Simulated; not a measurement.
# PdNiBi, PBE with spin-orbit coupling: a self-consistent calculation at fixed positions

Program: an electronic-structure code (development build), plane waves with its own PAW datasets. The cell is a known structure type with other elements put in, then strained and with its atoms displaced. It was generated, and needn't be a real material.

## Input

Lengths are in Å, energies in eV and positions fractional. Keys for the starting density, mixing and convergence are left out.

```yaml
crystal:
  lattice:
    - [-0.04145, 3.154483, 3.209983]
    - [3.096607, 0.051173, 3.11736]
    - [3.149502, 3.114756, -0.001723]
  atoms:
    - { symbol: Pd, position: [0.989732, 0.039905, 0.979706] }
    - { symbol: Ni, position: [0.255627, 0.279911, 0.213824] }
    - { symbol: Bi, position: [0.478288, 0.488659, 0.531061] }
kpoints:
  mp_grid: { grid: [5, 5, 5], shift: [0.5, 0.5, 0.5] }
magnetization:
  noncollinear: true
  spin_orbit: true
scf:
  occupations: { method: fermi_dirac, width: 0.0103 }
hamiltonian:
  pseudopotentials: { kind: paw_fr }
  xc: pbe
basis:
  ecutwfc: 420
```

## Result

- Free energy: -25253.0327 eV per cell, -8417.6776 eV per atom (its zero depends on the PAW datasets)
- Energy extrapolated to zero smearing: -25253.0320 eV per cell
- Valence electrons: 51
- k-points at the start of the run: 63
- Spin: spinor wavefunctions, with every site's spin moment under 0.01 μB

Electrons near each atom are the smooth valence density's integral over a sphere (radii in Å: Pd 1.40, Ni 1.38, Bi 1.40). The spheres may overlap, only waves up to 11 Å⁻¹ are summed, and the values aren't ionic charges.

| Atom | Electrons |
|---|---|
| Pd 1 | 17.15 |
| Ni 2 | 17.60 |
| Bi 3 | 12.87 |

Long-wave Fourier components of the smooth valence density, as its integral over the cell times exp(-iG·r), in electrons:

| h k l | d, Å | Re | Im |
|---|---|---|---|
| 1 0 0 | 3.691 | 3.36 | -15.2 |
| 0 0 1 | 3.629 | 7.27 | -10.8 |
| 1 1 1 | 3.627 | 3.77 | 13.8 |
| 0 1 0 | 3.549 | 0.71 | -18.3 |
| 1 1 0 | 3.163 | 6.44 | 2.55 |
| 0 1 1 | 3.143 | 6.28 | -3.07 |
| 1 0 1 | 3.108 | 6.32 | -0.83 |
| 1 0 -1 | 2.263 | 25.0 | -1.82 |
| 2 1 1 | 2.250 | 25.5 | 0.48 |
| 1 1 2 | 2.215 | 24.7 | 2.26 |
| 1 -1 0 | 2.205 | 24.5 | 4.69 |
| 1 2 1 | 2.196 | 24.3 | -4.21 |
| 0 1 -1 | 2.185 | 23.0 | -6.31 |
| 2 1 0 | 1.934 | 5.77 | 7.58 |

This state isn't known to be the ground state.
